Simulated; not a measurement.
# N2Br2H8, r2SCAN: a self-consistent calculation at fixed positions

Program: an electronic-structure code (development build), plane waves with its own PAW datasets. The cell is a slab in vacuum. It was generated, and needn't be a real material.

## Input

Lengths are in Å, energies in eV and positions fractional. Keys for the starting density, mixing and convergence are left out.

```yaml
crystal:
  lattice:
    - [4.080984, 0.0, 0.0]
    - [0.000747, 4.080061, 0.0]
    - [0.0, 0.0, 19.120721]
  atoms:
    - { symbol: "N", position: [0.003128, 0.992554, 0.198741] }
    - { symbol: "N", position: [0.989832, 0.996425, 0.410397] }
    - { symbol: Br, position: [0.504854, 0.501178, 0.089089] }
    - { symbol: Br, position: [0.498329, 0.494583, 0.304973] }
    - { symbol: H, position: [0.158595, 0.151468, 0.013937] }
    - { symbol: H, position: [0.150459, 0.14723, 0.227909] }
    - { symbol: H, position: [0.144127, 0.850473, 0.166758] }
    - { symbol: H, position: [0.152311, 0.84966, 0.380428] }
    - { symbol: H, position: [0.851357, 0.844278, 0.013099] }
    - { symbol: H, position: [0.851942, 0.858296, 0.229869] }
    - { symbol: H, position: [0.849812, 0.152529, 0.165068] }
    - { symbol: H, position: [0.858815, 0.160532, 0.379397] }
kpoints:
  mp_grid: { grid: [5, 5, 1], shift: [0.0, 0.0, 0.0] }
magnetization:
  spin_polarized: false
scf:
  occupations: { method: fermi_dirac }
  lower_state_search: "off"
hamiltonian:
  pseudopotentials: { kind: paw }
  xc: r2scan
basis:
  ecutwfc: 500
```

## Result

- Free energy: -6479.6677 eV per cell, -539.9723 eV per atom (its zero depends on the PAW datasets)
- Energy extrapolated to zero smearing: -6479.5667 eV per cell
- Valence electrons: 32
- k-points at the start of the run: 13
- Spin: not polarised

Electrons near each atom are the smooth valence density's integral over a sphere (radii in Å: N 1.02, Br 1.40, H 0.66). The spheres may overlap, only waves up to 11 Å⁻¹ are summed, and the values aren't ionic charges.

| Atom | Electrons |
|---|---|
| N 1 | 5.60 |
| N 2 | 4.83 |
| Br 3 | 5.93 |
| Br 4 | 6.02 |
| H 5 | 0.41 |
| H 6 | 0.91 |
| H 7 | 0.93 |
| H 8 | 0.88 |
| H 9 | 0.41 |
| H 10 | 0.94 |
| H 11 | 0.78 |
| H 12 | 0.92 |

Long-wave Fourier components of the smooth valence density, as its integral over the cell times exp(-iG·r), in electrons:

| h k l | d, Å | Re | Im |
|---|---|---|---|
| 0 0 1 | 19.121 | 2.59 | -22.5 |
| 0 0 2 | 9.560 | -4.53 | -0.76 |
| 0 0 3 | 6.374 | 1.60 | -4.96 |
| 0 0 4 | 4.780 | -2.99 | 0.16 |
| 1 0 0 | 4.081 | 2.66 | 0.24 |
| 0 1 0 | 4.080 | 2.61 | 0.14 |
| 1 0 1 | 3.991 | -3.47 | -1.85 |
| 1 0 -1 | 3.991 | -3.61 | 1.58 |
| 0 1 1 | 3.990 | -3.44 | -1.63 |
| 0 1 -1 | 3.990 | -3.58 | 1.74 |
| 0 0 5 | 3.824 | 3.24 | -1.61 |
| 1 0 2 | 3.753 | -0.40 | 2.20 |
| 1 0 -2 | 3.753 | -0.16 | -1.71 |
| 0 1 2 | 3.753 | -0.15 | 1.96 |

This state isn't known to be the ground state.
